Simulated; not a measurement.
# Dy, LDA: a self-consistent calculation at fixed positions

Program: an electronic-structure code (development build), plane waves with its own PAW datasets. The cell is a known structure type with other elements put in, at an estimated volume. It was generated, and needn't be a real material.

## Input

Lengths are in Å, energies in eV and positions fractional. Keys for the starting density, mixing and convergence are left out.

```yaml
crystal:
  lattice:
    - [0.0, 2.319448, 2.319448]
    - [2.319448, 0.0, 2.319448]
    - [2.319448, 2.319448, 0.0]
  atoms:
    - { symbol: Dy, position: [0.0, 0.0, 0.0] }
kpoints:
  mp_grid: { grid: [7, 7, 7], shift: [0.0, 0.0, 0.0] }
magnetization:
  spin_polarized: false
scf:
  occupations: { method: cold, width: 0.0813 }
  lower_state_search: "off"
hamiltonian:
  pseudopotentials: { kind: paw }
  xc: lda
basis:
  ecutwfc: 420
```

## Result

- Free energy: -10387.0844 eV per cell, -10387.0844 eV per atom (its zero depends on the PAW datasets)
- Energy extrapolated to zero smearing: -10387.0846 eV per cell
- Valence electrons: 20
- k-points at the start of the run: 20
- Spin: not polarised

Electrons near each atom are the smooth valence density's integral over a sphere (radii in Å: Dy 1.40). The spheres may overlap, only waves up to 11 Å⁻¹ are summed, and the values aren't ionic charges.

| Atom | Electrons |
|---|---|
| Dy 1 | 18.11 |

Long-wave Fourier components of the smooth valence density, as its integral over the cell times exp(-iG·r), in electrons:

| h k l | d, Å | Re | Im |
|---|---|---|---|
| 0 0 1 | 2.678 | 11.6 | 0.00 |
| 0 1 0 | 2.678 | 11.6 | 0.00 |
| 1 0 0 | 2.678 | 11.6 | 0.00 |
| 1 1 1 | 2.678 | 11.6 | 0.00 |
| 0 1 1 | 2.319 | 10.2 | 0.00 |
| 1 0 1 | 2.319 | 10.2 | 0.00 |
| 1 1 0 | 2.319 | 10.2 | 0.00 |
| 0 1 -1 | 1.640 | 6.49 | 0.00 |
| 1 0 -1 | 1.640 | 6.49 | 0.00 |
| 1 1 2 | 1.640 | 6.49 | 0.00 |
| 1 2 1 | 1.640 | 6.49 | 0.00 |
| 1 -1 0 | 1.640 | 6.49 | 0.00 |
| 2 1 1 | 1.640 | 6.49 | 0.00 |
| 0 1 2 | 1.399 | 4.75 | 0.00 |

This state isn't known to be the ground state.
